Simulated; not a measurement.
# Cr4V2C4, PBE: a self-consistent calculation at fixed positions

Program: an electronic-structure code (development build), plane waves with its own PAW datasets. The cell matches entry 1530865 of the Crystallography Open Database, at 0.991 times its volume per atom.

## Input

Lengths are in Å, energies in eV and positions fractional. Keys for the starting density, mixing and convergence are left out.

```yaml
crystal:
  lattice:
    - [2.845286, 0.0, 0.0]
    - [1.422643, -4.627827, 0.0]
    - [0.0, 0.0, -6.97763]
  atoms:
    - { symbol: Cr, position: [0.142, 0.716, 0.931] }
    - { symbol: Cr, position: [0.858, 0.284, 0.431] }
    - { symbol: Cr, position: [0.858, 0.284, 0.069] }
    - { symbol: Cr, position: [0.142, 0.716, 0.569] }
    - { symbol: V, position: [0.406, 0.188, 0.75] }
    - { symbol: V, position: [0.594, 0.812, 0.25] }
    - { symbol: C, position: [0.755, 0.49, 0.75] }
    - { symbol: C, position: [0.245, 0.51, 0.25] }
    - { symbol: C, position: [0.5, 0.0, 0.0] }
    - { symbol: C, position: [0.5, 0.0, 0.5] }
kpoints:
  mp_grid: { grid: [7, 4, 3], shift: [0.0, 0.5, 0.0] }
magnetization:
  spin_polarized: false
scf:
  occupations: { method: fermi_dirac }
  lower_state_search: "off"
hamiltonian:
  pseudopotentials: { kind: paw }
  xc: pbe
basis:
  ecutwfc: 420
```

## Result

- Free energy: -20341.6210 eV per cell, -2034.1621 eV per atom (its zero depends on the PAW datasets)
- Energy extrapolated to zero smearing: -20341.5015 eV per cell
- Valence electrons: 98
- k-points at the start of the run: 28
- Spin: not polarised

Electrons near each atom are the smooth valence density's integral over a sphere (radii in Å: Cr 1.40, V 1.40, C 1.06). The spheres may overlap, only waves up to 11 Å⁻¹ are summed, and the values aren't ionic charges.

| Atom | Electrons |
|---|---|
| Cr 1 | 14.22 |
| Cr 2 | 14.22 |
| Cr 3 | 14.22 |
| Cr 4 | 14.22 |
| V 5 | 13.37 |
| V 6 | 13.37 |
| C 7 | 3.96 |
| C 8 | 3.96 |
| C 9 | 4.25 |
| C 10 | 4.25 |

Long-wave Fourier components of the smooth valence density, as its integral over the cell times exp(-iG·r), in electrons:

| h k l | d, Å | Re | Im |
|---|---|---|---|
| 0 1 0 | 4.628 | -1.75 | 0.00 |
| 0 1 1 | 3.857 | 0.69 | 0.00 |
| 0 1 -1 | 3.857 | -0.69 | 0.00 |
| 0 0 2 | 3.489 | 8.14 | 0.00 |
| 0 1 2 | 2.786 | -2.22 | 0.00 |
| 0 1 -2 | 2.786 | -2.22 | 0.00 |
| 1 0 0 | 2.720 | 5.00 | 0.00 |
| 1 1 0 | 2.720 | 5.00 | 0.00 |
| 1 0 1 | 2.534 | 15.2 | 0.00 |
| 1 0 -1 | 2.534 | -15.2 | 0.00 |
| 1 1 1 | 2.534 | -15.2 | 0.00 |
| 1 1 -1 | 2.534 | 15.2 | 0.00 |
| 0 2 0 | 2.314 | -30.8 | 0.00 |
| 0 2 1 | 2.196 | 13.4 | 0.00 |

This state isn't known to be the ground state.
